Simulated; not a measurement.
# Nd4Zn4, r2SCAN: a self-consistent calculation at fixed positions

Program: an electronic-structure code (development build), plane waves with its own PAW datasets. The cell is strained, with displaced atoms. It was generated, and needn't be a real material.

## Input

Lengths are in Å, energies in eV and positions fractional. Keys for the starting density, mixing and convergence are left out.

```yaml
crystal:
  lattice:
    - [7.359445, -0.086005, 0.019615]
    - [-0.086005, 7.39551, -0.079141]
    - [0.009808, -0.03957, 3.621029]
  atoms:
    - { symbol: Nd, position: [0.998037, 0.00383, 0.996136], spin: 3.0 }
    - { symbol: Nd, position: [0.996263, 0.493172, 0.976226], spin: 3.0 }
    - { symbol: Nd, position: [0.509189, 0.008731, 0.990744], spin: 3.0 }
    - { symbol: Nd, position: [0.491565, 0.509992, 0.004712], spin: 3.0 }
    - { symbol: Zn, position: [0.250579, 0.235604, 0.498999] }
    - { symbol: Zn, position: [0.243073, 0.753359, 0.514135] }
    - { symbol: Zn, position: [0.724466, 0.241243, 0.493536] }
    - { symbol: Zn, position: [0.741876, 0.757543, 0.504418] }
kpoints:
  mp_grid: { grid: [3, 3, 5], shift: [0.5, 0.0, 0.5] }
magnetization:
  spin_polarized: true
scf:
  occupations: { method: fermi_dirac }
hamiltonian:
  pseudopotentials: { kind: paw }
  xc: r2scan
basis:
  ecutwfc: 500
```

## Result

- Free energy: -42686.6065 eV per cell, -5335.8258 eV per atom (its zero depends on the PAW datasets)
- Energy extrapolated to zero smearing: -42686.4182 eV per cell
- Valence electrons: 104
- k-points at the start of the run: 23
- Spin: collinear
- Total spin moment of the cell: about 15.1 μB

Electrons near each atom are the smooth valence density's integral over a sphere (radii in Å: Nd 1.40, Zn 1.40). The spheres may overlap, only waves up to 11 Å⁻¹ are summed, and the values aren't ionic charges. The spin moments are the program's own, from other spheres that don't overlap.

| Atom | Electrons | Spin moment, μB |
|---|---|---|
| Nd 1 | 11.59 | 3.42 |
| Nd 2 | 11.57 | 3.47 |
| Nd 3 | 11.60 | 3.35 |
| Nd 4 | 11.59 | 3.44 |
| Zn 5 | 11.23 | 0.04 |
| Zn 6 | 11.22 | 0.04 |
| Zn 7 | 11.27 | 0.03 |
| Zn 8 | 11.23 | 0.04 |

Long-wave Fourier components of the smooth valence density, as its integral over the cell times exp(-iG·r), in electrons:

| h k l | d, Å | Re | Im |
|---|---|---|---|
| 0 1 0 | 7.393 | 2.43 | -0.67 |
| 1 0 0 | 7.358 | -1.90 | 0.34 |
| 1 -1 0 | 5.277 | -0.10 | 0.10 |
| 1 1 0 | 5.155 | -0.12 | 1.80 |
| 0 2 0 | 3.696 | -4.76 | -3.09 |
| 2 0 0 | 3.679 | -4.47 | -4.20 |
| 0 0 1 | 3.620 | -5.20 | 2.29 |
| 1 -2 0 | 3.334 | 2.74 | -1.80 |
| 2 -1 0 | 3.325 | -0.74 | -1.16 |
| 0 1 -1 | 3.279 | -0.46 | -0.17 |
| 1 2 0 | 3.273 | 0.49 | 2.46 |
| 2 1 0 | 3.264 | -3.02 | -2.80 |
| 1 0 1 | 3.255 | 2.26 | 1.51 |
| 1 0 -1 | 3.242 | 0.70 | -0.73 |

This state isn't known to be the ground state. An open f shell has many self-consistent states, and a run often ends in a higher one.
